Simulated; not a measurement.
# Cr2Al4O8, r2SCAN: a self-consistent calculation at fixed positions

Program: an electronic-structure code (development build), plane waves with its own PAW datasets. The cell is a known structure type with other elements put in, at an estimated volume. It was generated, and needn't be a real material.

## Input

Lengths are in Å, energies in eV and positions fractional. Keys for the starting density, mixing and convergence are left out.

```yaml
crystal:
  lattice:
    - [0.0, 3.99170154, 3.99170154]
    - [3.99170154, 0.0, 3.99170154]
    - [3.99170154, 3.99170154, 0.0]
  atoms:
    - { symbol: Cr, position: [0.125, 0.125, 0.125] }
    - { symbol: Cr, position: [0.875, 0.875, 0.875] }
    - { symbol: Al, position: [0.5, 0.5, 0.5] }
    - { symbol: Al, position: [0.0, 0.5, 0.5] }
    - { symbol: Al, position: [0.5, 0.5, 0.0] }
    - { symbol: Al, position: [0.5, 0.0, 0.5] }
    - { symbol: O, position: [0.2645, 0.2645, 0.2645] }
    - { symbol: O, position: [0.2935, 0.7355, 0.7355] }
    - { symbol: O, position: [0.2645, 0.2645, 0.7065] }
    - { symbol: O, position: [0.7355, 0.2935, 0.7355] }
    - { symbol: O, position: [0.7065, 0.2645, 0.2645] }
    - { symbol: O, position: [0.7355, 0.7355, 0.7355] }
    - { symbol: O, position: [0.2645, 0.7065, 0.2645] }
    - { symbol: O, position: [0.7355, 0.7355, 0.2935] }
kpoints:
  mp_grid: { grid: [4, 4, 4], shift: [0.0, 0.0, 0.0] }
magnetization:
  spin_polarized: false
scf:
  occupations: { method: fermi_dirac }
  lower_state_search: "off"
hamiltonian:
  pseudopotentials: { kind: paw }
  xc: r2scan
basis:
  ecutwfc: 500
```

## Result

- Free energy: -13488.5413 eV per cell, -963.4672 eV per atom (its zero depends on the PAW datasets)
- Energy extrapolated to zero smearing: -13488.4920 eV per cell
- Valence electrons: 88
- k-points at the start of the run: 8
- Spin: not polarised

Electrons near each atom are the smooth valence density's integral over a sphere (radii in Å: Cr 1.40, Al 1.40, O 0.95). The spheres may overlap, only waves up to 11 Å⁻¹ are summed, and the values aren't ionic charges.

| Atom | Electrons |
|---|---|
| Cr 1 | 14.10 |
| Cr 2 | 14.10 |
| Al 3 | 4.15 |
| Al 4 | 4.15 |
| Al 5 | 4.15 |
| Al 6 | 4.15 |
| O 7 | 5.96 |
| O 8 | 5.96 |
| O 9 | 5.96 |
| O 10 | 5.96 |
| O 11 | 5.96 |
| O 12 | 5.96 |
| O 13 | 5.96 |
| O 14 | 5.96 |

Long-wave Fourier components of the smooth valence density, as its integral over the cell times exp(-iG·r), in electrons:

| h k l | d, Å | Re | Im |
|---|---|---|---|
| 0 0 1 | 4.609 | 7.62 | 0.00 |
| 0 1 0 | 4.609 | 7.62 | 0.00 |
| 1 0 0 | 4.609 | 7.62 | 0.00 |
| 1 1 1 | 4.609 | -7.62 | 0.00 |
| 0 1 -1 | 2.823 | 19.3 | 0.00 |
| 1 0 -1 | 2.823 | 19.3 | 0.00 |
| 1 1 2 | 2.823 | -19.3 | 0.00 |
| 1 2 1 | 2.823 | -19.3 | 0.00 |
| 1 -1 0 | 2.823 | 19.3 | 0.00 |
| 2 1 1 | 2.823 | -19.3 | 0.00 |
| 0 1 2 | 2.407 | -10.2 | 0.00 |
| 0 2 1 | 2.407 | -10.2 | 0.00 |
| 1 0 2 | 2.407 | -10.2 | 0.00 |
| 1 1 -1 | 2.407 | 10.2 | 0.00 |

This state isn't known to be the ground state.
